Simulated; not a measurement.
# TbGa, PBE: a self-consistent calculation at fixed positions

Program: an electronic-structure code (development build), plane waves with its own PAW datasets. The cell is a known structure type with other elements put in, at an estimated volume. It was generated, and needn't be a real material.

## Input

Lengths are in Å, energies in eV and positions fractional. Keys for the starting density, mixing and convergence are left out.

```yaml
crystal:
  lattice:
    - [0.0, 2.855101, 2.855101]
    - [2.855101, 0.0, 2.855101]
    - [2.855101, 2.855101, 0.0]
  atoms:
    - { symbol: Tb, position: [0.0, 0.0, 0.0] }
    - { symbol: Ga, position: [0.5, 0.5, 0.5] }
kpoints:
  mp_grid: { grid: [6, 6, 6], shift: [0.0, 0.0, 0.0] }
magnetization:
  spin_polarized: false
scf:
  occupations: { method: fermi_dirac }
  lower_state_search: "off"
hamiltonian:
  pseudopotentials: { kind: paw }
  xc: pbe
basis:
  ecutwfc: 420
```

## Result

- Free energy: -13721.9700 eV per cell, -6860.9850 eV per atom (its zero depends on the PAW datasets)
- Energy extrapolated to zero smearing: -13721.5623 eV per cell
- Valence electrons: 32
- k-points at the start of the run: 16
- Spin: not polarised

Electrons near each atom are the smooth valence density's integral over a sphere (radii in Å: Tb 1.40, Ga 1.40). The spheres may overlap, only waves up to 11 Å⁻¹ are summed, and the values aren't ionic charges.

| Atom | Electrons |
|---|---|
| Tb 1 | 16.83 |
| Ga 2 | 12.10 |

Long-wave Fourier components of the smooth valence density, as its integral over the cell times exp(-iG·r), in electrons:

| h k l | d, Å | Re | Im |
|---|---|---|---|
| 0 1 0 | 3.297 | 2.89 | 0.00 |
| 1 0 0 | 3.297 | 2.89 | 0.00 |
| 1 1 1 | 3.297 | 2.89 | 0.00 |
| 0 0 1 | 3.297 | 2.89 | 0.00 |
| 0 1 1 | 2.855 | 19.9 | 0.00 |
| 1 0 1 | 2.855 | 19.9 | 0.00 |
| 1 1 0 | 2.855 | 19.9 | 0.00 |
| 1 1 2 | 2.019 | 14.8 | 0.00 |
| 1 -1 0 | 2.019 | 14.8 | 0.00 |
| 0 1 -1 | 2.019 | 14.8 | 0.00 |
| 1 0 -1 | 2.019 | 14.8 | 0.00 |
| 1 2 1 | 2.019 | 14.8 | 0.00 |
| 2 1 1 | 2.019 | 14.8 | 0.00 |
| 0 2 1 | 1.722 | 0.07 | 0.00 |

This state isn't known to be the ground state.
